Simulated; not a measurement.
# MgH2, PBE: a self-consistent calculation at fixed positions

Program: an electronic-structure code (development build), plane waves with its own PAW datasets. The cell is a known structure type with other elements put in, then strained and with its atoms displaced. It was generated, and needn't be a real material.

## Input

Lengths are in Å, energies in eV and positions fractional. Keys for the starting density, mixing and convergence are left out.

```yaml
crystal:
  lattice:
    - [0.021555, 2.302961, 2.328299]
    - [2.336428, 0.008774, 2.34108]
    - [2.364283, 2.343597, -0.019081]
  atoms:
    - { symbol: Mg, position: [0.025527, 0.969776, 0.004875] }
    - { symbol: H, position: [0.256138, 0.261952, 0.231505] }
    - { symbol: H, position: [0.774151, 0.787204, 0.729944] }
kpoints:
  mp_grid: { grid: [7, 7, 7], shift: [0.5, 0.0, 0.0] }
magnetization:
  spin_polarized: false
scf:
  occupations: { method: fermi_dirac, width: 0.0111 }
  lower_state_search: "off"
hamiltonian:
  pseudopotentials: { kind: paw }
  xc: pbe
basis:
  ecutwfc: 420
```

## Result

- Free energy: -1955.6882 eV per cell, -651.8961 eV per atom (its zero depends on the PAW datasets)
- Energy extrapolated to zero smearing: -1955.6880 eV per cell
- Valence electrons: 12
- k-points at the start of the run: 172
- Spin: not polarised

Electrons near each atom are the smooth valence density's integral over a sphere (radii in Å: Mg 1.40, H 0.66). The spheres may overlap, only waves up to 11 Å⁻¹ are summed, and the values aren't ionic charges.

| Atom | Electrons |
|---|---|
| Mg 1 | 9.10 |
| H 2 | 0.71 |
| H 3 | 0.71 |

Long-wave Fourier components of the smooth valence density, as its integral over the cell times exp(-iG·r), in electrons:

| h k l | d, Å | Re | Im |
|---|---|---|---|
| 0 0 1 | 2.729 | 6.79 | -0.21 |
| 1 1 1 | 2.700 | 6.57 | 0.02 |
| 0 1 0 | 2.686 | 6.73 | 1.26 |
| 1 0 0 | 2.666 | 6.71 | -1.08 |
| 1 1 0 | 2.344 | 5.05 | 0.53 |
| 0 1 1 | 2.339 | 4.92 | 1.06 |
| 1 0 1 | 2.318 | 4.87 | -1.24 |
| 1 1 2 | 1.664 | 5.77 | -0.17 |
| 0 1 -1 | 1.660 | 5.61 | 0.91 |
| 1 0 -1 | 1.658 | 5.69 | -0.81 |
| 1 2 1 | 1.654 | 5.60 | 0.75 |
| 2 1 1 | 1.637 | 5.58 | -0.95 |
| 1 -1 0 | 1.629 | 5.35 | -1.66 |
| 1 1 -1 | 1.421 | 4.38 | 0.24 |

This state isn't known to be the ground state.
